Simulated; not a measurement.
# Au4Pb2P4, a composed functional: a self-consistent calculation at fixed positions

Program: an electronic-structure code (development build), plane waves with its own PAW datasets. The cell matches entry 1510454 of the Crystallography Open Database, at 0.984 times its volume per atom.

## Input

Lengths are in Å, energies in eV and positions fractional. Keys for the starting density, mixing and convergence are left out.

```yaml
crystal:
  lattice:
    - [1.60932057, 5.654551, 0.0]
    - [1.60932057, -5.654551, 0.0]
    - [0.0, 0.0, -11.1568421]
  atoms:
    - { symbol: Au, position: [0.22403, 0.77597, 0.75] }
    - { symbol: Au, position: [0.77597, 0.22403, 0.25] }
    - { symbol: Au, position: [0.0, 0.0, 0.0] }
    - { symbol: Au, position: [0.0, 0.0, 0.5] }
    - { symbol: Pb, position: [0.47665, 0.52335, 0.75] }
    - { symbol: Pb, position: [0.52335, 0.47665, 0.25] }
    - { symbol: P, position: [0.20138, 0.79862, 0.95605] }
    - { symbol: P, position: [0.79862, 0.20138, 0.45605] }
    - { symbol: P, position: [0.79862, 0.20138, 0.04395] }
    - { symbol: P, position: [0.20138, 0.79862, 0.54395] }
kpoints:
  mp_grid: { grid: [6, 6, 2], shift: [0.0, 0.0, 0.5] }
magnetization:
  spin_polarized: false
scf:
  occupations: { method: fermi_dirac }
  lower_state_search: "off"
hamiltonian:
  pseudopotentials: { kind: paw }
  xc: { exchange: { pbe: 0.64, b88: 0.36 }, correlation: lda }
basis:
  ecutwfc: 420
```

## Result

- Free energy: -80155.9570 eV per cell, -8015.5957 eV per atom (its zero depends on the PAW datasets)
- Energy extrapolated to zero smearing: -80155.9078 eV per cell
- Valence electrons: 124
- k-points at the start of the run: 13
- Spin: not polarised

Electrons near each atom are the smooth valence density's integral over a sphere (radii in Å: Au 1.40, Pb 1.40, P 1.39). The spheres may overlap, only waves up to 11 Å⁻¹ are summed, and the values aren't ionic charges.

| Atom | Electrons |
|---|---|
| Au 1 | 18.08 |
| Au 2 | 18.08 |
| Au 3 | 18.04 |
| Au 4 | 18.04 |
| Pb 5 | 12.03 |
| Pb 6 | 12.03 |
| P 7 | 5.16 |
| P 8 | 5.16 |
| P 9 | 5.16 |
| P 10 | 5.16 |

Long-wave Fourier components of the smooth valence density, as its integral over the cell times exp(-iG·r), in electrons:

| h k l | d, Å | Re | Im |
|---|---|---|---|
| 1 -1 0 | 5.655 | 11.5 | 0.00 |
| 0 0 2 | 5.578 | -10.1 | 0.00 |
| 1 -1 1 | 5.044 | 5.97 | 0.00 |
| 1 -1 -1 | 5.044 | -5.97 | 0.00 |
| 1 -1 2 | 3.971 | 29.7 | 0.00 |
| 1 -1 -2 | 3.971 | 29.7 | 0.00 |
| 1 -1 3 | 3.107 | -0.14 | 0.00 |
| 1 -1 -3 | 3.107 | 0.14 | 0.00 |
| 0 1 0 | 3.096 | 15.1 | 0.00 |
| 1 0 0 | 3.096 | 15.1 | 0.00 |
| 0 1 1 | 2.983 | -27.0 | 0.00 |
| 0 1 -1 | 2.983 | 27.0 | 0.00 |
| 1 0 1 | 2.983 | 27.0 | 0.00 |
| 1 0 -1 | 2.983 | -27.0 | 0.00 |

This state isn't known to be the ground state.
